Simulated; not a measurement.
# Cl2O4H4Nd2, a composed functional: a self-consistent calculation at fixed positions

Program: an electronic-structure code (development build), plane waves with its own PAW datasets. The cell is strained, with displaced atoms. It was generated, and needn't be a real material.

## Input

Lengths are in Å, energies in eV and positions fractional. Keys for the starting density, mixing and convergence are left out.

```yaml
crystal:
  lattice:
    - [6.157002, -0.068938, 0.031472]
    - [-0.043007, 3.816631, -0.014983]
    - [-2.628928, 0.005552, 6.169979]
  atoms:
    - { symbol: Cl, position: [0.247267, 0.721903, 0.451289] }
    - { symbol: Cl, position: [0.745505, 0.24984, 0.557936] }
    - { symbol: O, position: [0.567879, 0.755994, 0.167551] }
    - { symbol: O, position: [0.417129, 0.256669, 0.838567] }
    - { symbol: H, position: [0.701547, 0.749052, 0.304044] }
    - { symbol: H, position: [0.322858, 0.237526, 0.706828] }
    - { symbol: Nd, position: [0.309559, 0.238867, 0.139673] }
    - { symbol: Nd, position: [0.682509, 0.765831, 0.863675] }
    - { symbol: O, position: [0.093355, 0.756086, 0.920313] }
    - { symbol: O, position: [0.894145, 0.238695, 0.072335] }
    - { symbol: H, position: [0.128785, 0.738768, 0.7816] }
    - { symbol: H, position: [0.86752, 0.242669, 0.219733] }
kpoints:
  mp_grid: { grid: [3, 5, 3], shift: [0.5, 0.5, 0.0] }
magnetization:
  spin_polarized: false
scf:
  occupations: { method: gaussian, width: 0.152 }
  lower_state_search: standard
hamiltonian:
  pseudopotentials: { kind: paw }
  xc: { exchange: r2scan, correlation: pbe }
basis:
  ecutwfc: 500
```

## Result

- Free energy: -19203.9113 eV per cell, -1600.3259 eV per atom (its zero depends on the PAW datasets)
- Energy extrapolated to zero smearing: -19203.7826 eV per cell
- Valence electrons: 70
- k-points at the start of the run: 23
- Spin: not polarised

Electrons near each atom are the smooth valence density's integral over a sphere (radii in Å: Cl 1.28, O 0.95, H 0.66, Nd 1.40). The spheres may overlap, only waves up to 11 Å⁻¹ are summed, and the values aren't ionic charges.

| Atom | Electrons |
|---|---|
| Cl 1 | 6.30 |
| Cl 2 | 6.30 |
| O 3 | 5.93 |
| O 4 | 6.05 |
| H 5 | 1.06 |
| H 6 | 1.43 |
| Nd 7 | 11.44 |
| Nd 8 | 11.45 |
| O 9 | 5.86 |
| O 10 | 5.84 |
| H 11 | 0.89 |
| H 12 | 0.84 |

Long-wave Fourier components of the smooth valence density, as the integral over the cell of the density times exp(-iG·r), in electrons:

| h k l | d, Å | Re | Im |
|---|---|---|---|
| 0 0 1 | 6.183 | 19.0 | 0.34 |
| 1 0 0 | 5.675 | -8.89 | -0.28 |
| 1 0 -1 | 5.335 | 6.79 | 0.00 |
| 0 1 0 | 3.816 | 1.18 | -0.10 |
| 1 0 1 | 3.552 | -6.44 | 0.28 |
| 1 0 -2 | 3.305 | 9.14 | 0.28 |
| 0 1 -1 | 3.258 | 6.36 | -0.16 |
| 0 1 1 | 3.236 | -2.54 | -0.25 |
| 1 -1 0 | 3.202 | 4.19 | 1.18 |
| 1 1 0 | 3.132 | -4.25 | 1.12 |
| 1 -1 -1 | 3.127 | 4.91 | -0.08 |
| 0 0 2 | 3.092 | 2.72 | 0.23 |
| 1 1 -1 | 3.081 | -3.61 | -0.73 |
| 2 0 -1 | 3.069 | 1.09 | 0.53 |

This state isn't known to be the ground state. Spin polarisation was switched off, and a magnetic state may lie much lower.
